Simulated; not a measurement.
# In4Au2Ca2, HSE06: a self-consistent calculation at fixed positions

Program: an electronic-structure code (development build), plane waves with its own PAW datasets. The cell is strained, with displaced atoms. It was generated, and needn't be a real material.

## Input

Lengths are in Å, energies in eV and positions fractional. Keys for the starting density, mixing and convergence are left out.

```yaml
crystal:
  lattice:
    - [4.558566, 0.075215, 0.04339]
    - [2.19071, -5.339538, 0.047036]
    - [-0.072232, 0.035823, -7.930942]
  atoms:
    - { symbol: In, position: [0.334209, 0.275223, 0.964496] }
    - { symbol: In, position: [0.630827, 0.740761, 0.449837] }
    - { symbol: In, position: [0.621254, 0.675778, 0.033998] }
    - { symbol: In, position: [0.35092, 0.270978, 0.547349] }
    - { symbol: Au, position: [0.819147, 0.42769, 0.775558] }
    - { symbol: Au, position: [0.211184, 0.562613, 0.25115] }
    - { symbol: Ca, position: [0.057174, 0.834598, 0.75469] }
    - { symbol: Ca, position: [0.895962, 0.147402, 0.259438] }
kpoints:
  mp_grid: { grid: [3, 2, 2], shift: [0, 0, 0] }
magnetization:
  spin_polarized: false
scf:
  occupations: { method: fermi_dirac }
hamiltonian:
  pseudopotentials: { kind: paw }
  xc: hse06
basis:
  ecutwfc: 420
```

## Result

The hybrid ran on the mesh above. Its free energy and density were then corrected to a 4×4×3 mesh, by adding the change that a PBE run showed between the two meshes.

- Free energy: -52350.4641 eV per cell, -6543.8080 eV per atom (its zero depends on the PAW datasets)
- Valence electrons: 110
- k-points at the start of the run: 8
- Spin: not polarised

Electrons near each atom are the smooth valence density's integral over a sphere (radii in Å: In 1.40, Au 1.40, Ca 1.40). The spheres may overlap, only waves up to 11 Å⁻¹ are summed, and the values aren't ionic charges.

| Atom | Electrons |
|---|---|
| In 1 | 11.53 |
| In 2 | 11.43 |
| In 3 | 11.59 |
| In 4 | 11.45 |
| Au 5 | 18.03 |
| Au 6 | 17.94 |
| Ca 7 | 8.38 |
| Ca 8 | 8.38 |

Long-wave Fourier components of the smooth valence density, as its integral over the cell times exp(-iG·r), in electrons:

| h k l | d, Å | Re | Im |
|---|---|---|---|
| 0 0 1 | 7.930 | 2.97 | -0.31 |
| 0 1 0 | 5.375 | -29.3 | -1.33 |
| 0 1 -1 | 4.469 | -16.6 | -1.75 |
| 0 1 1 | 4.429 | 3.97 | -1.21 |
| 1 0 0 | 4.246 | -2.12 | -1.49 |
| 1 1 0 | 4.146 | -9.04 | -0.98 |
| 0 0 2 | 3.965 | -9.41 | 6.37 |
| 1 0 -1 | 3.764 | 13.4 | -3.12 |
| 1 0 1 | 3.722 | -11.5 | 4.99 |
| 1 1 -1 | 3.706 | -12.0 | -0.75 |
| 1 1 1 | 3.643 | 16.9 | -8.54 |
| 0 1 -2 | 3.205 | 10.9 | 1.12 |
| 0 1 2 | 3.176 | 9.07 | -2.56 |
| 1 0 -2 | 2.918 | -27.5 | -4.24 |

This state isn't known to be the ground state.
